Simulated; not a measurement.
# Ca4Au4Bi4, a composed functional: a self-consistent calculation at fixed positions

Program: an electronic-structure code (development build), plane waves with its own PAW datasets. The cell is a slab in vacuum. It was generated, and needn't be a real material.

## Input

Lengths are in Å, energies in eV and positions fractional. Keys for the starting density, mixing and convergence are left out.

```yaml
crystal:
  lattice:
    - [4.886382, 0.0, 0.0]
    - [-0.037858, 4.867885, 0.0]
    - [0.0, 0.0, 23.356261]
  atoms:
    - { symbol: Ca, position: [0.072621, 0.114706, 0.033285] }
    - { symbol: Ca, position: [0.630917, 0.597192, 0.193662] }
    - { symbol: Ca, position: [0.147562, 0.165136, 0.329874] }
    - { symbol: Ca, position: [0.593834, 0.673047, 0.478152] }
    - { symbol: Au, position: [0.106166, 0.618445, 0.107124] }
    - { symbol: Au, position: [0.637554, 0.116811, 0.247502] }
    - { symbol: Au, position: [0.087776, 0.590243, 0.404583] }
    - { symbol: Au, position: [0.652864, 0.094147, 0.577634] }
    - { symbol: Bi, position: [0.540638, 0.616436, 0.03597] }
    - { symbol: Bi, position: [0.125403, 0.08301, 0.184288] }
    - { symbol: Bi, position: [0.688313, 0.622692, 0.328543] }
    - { symbol: Bi, position: [0.108841, 0.123932, 0.482257] }
kpoints:
  mp_grid: { grid: [4, 4, 1], shift: [0.0, 0.5, 0.0] }
magnetization:
  spin_polarized: false
scf:
  occupations: { method: gaussian, width: 0.0633 }
  lower_state_search: "off"
hamiltonian:
  pseudopotentials: { kind: paw }
  xc: { exchange: { pbe: 0.87, b88: 0.13 }, correlation: lyp }
basis:
  ecutwfc: 420
```

## Result

- Free energy: -109387.1172 eV per cell, -9115.5931 eV per atom (its zero depends on the PAW datasets)
- Energy extrapolated to zero smearing: -109387.1087 eV per cell
- Valence electrons: 176
- k-points at the start of the run: 8
- Spin: not polarised

Electrons near each atom are the smooth valence density's integral over a sphere (radii in Å: Ca 1.40, Au 1.40, Bi 1.40). The spheres may overlap, only waves up to 11 Å⁻¹ are summed, and the values aren't ionic charges.

| Atom | Electrons |
|---|---|
| Ca 1 | 8.39 |
| Ca 2 | 8.58 |
| Ca 3 | 8.50 |
| Ca 4 | 8.41 |
| Au 5 | 17.92 |
| Au 6 | 17.99 |
| Au 7 | 17.96 |
| Au 8 | 17.65 |
| Bi 9 | 12.92 |
| Bi 10 | 12.94 |
| Bi 11 | 12.99 |
| Bi 12 | 12.85 |

Long-wave Fourier components of the smooth valence density, as the integral over the cell of the density times exp(-iG·r), in electrons:

| h k l | d, Å | Re | Im |
|---|---|---|---|
| 0 0 1 | 23.356 | -20.0 | -85.2 |
| 0 0 2 | 11.678 | 17.4 | -17.8 |
| 0 0 3 | 7.785 | -7.69 | -9.11 |
| 0 0 4 | 5.839 | 6.37 | -15.1 |
| 1 0 0 | 4.886 | 7.70 | 5.48 |
| 0 1 0 | 4.868 | 0.96 | 1.28 |
| 1 0 1 | 4.783 | -2.46 | -23.6 |
| 1 0 -1 | 4.783 | 3.87 | -1.69 |
| 0 1 1 | 4.766 | -7.22 | 21.4 |
| 0 1 -1 | 4.766 | -18.7 | 1.48 |
| 0 0 5 | 4.671 | 12.3 | -10.0 |
| 1 0 2 | 4.508 | 12.9 | -6.26 |
| 1 0 -2 | 4.508 | 6.07 | -21.9 |
| 0 1 2 | 4.493 | -15.0 | -5.00 |

This state isn't known to be the ground state.
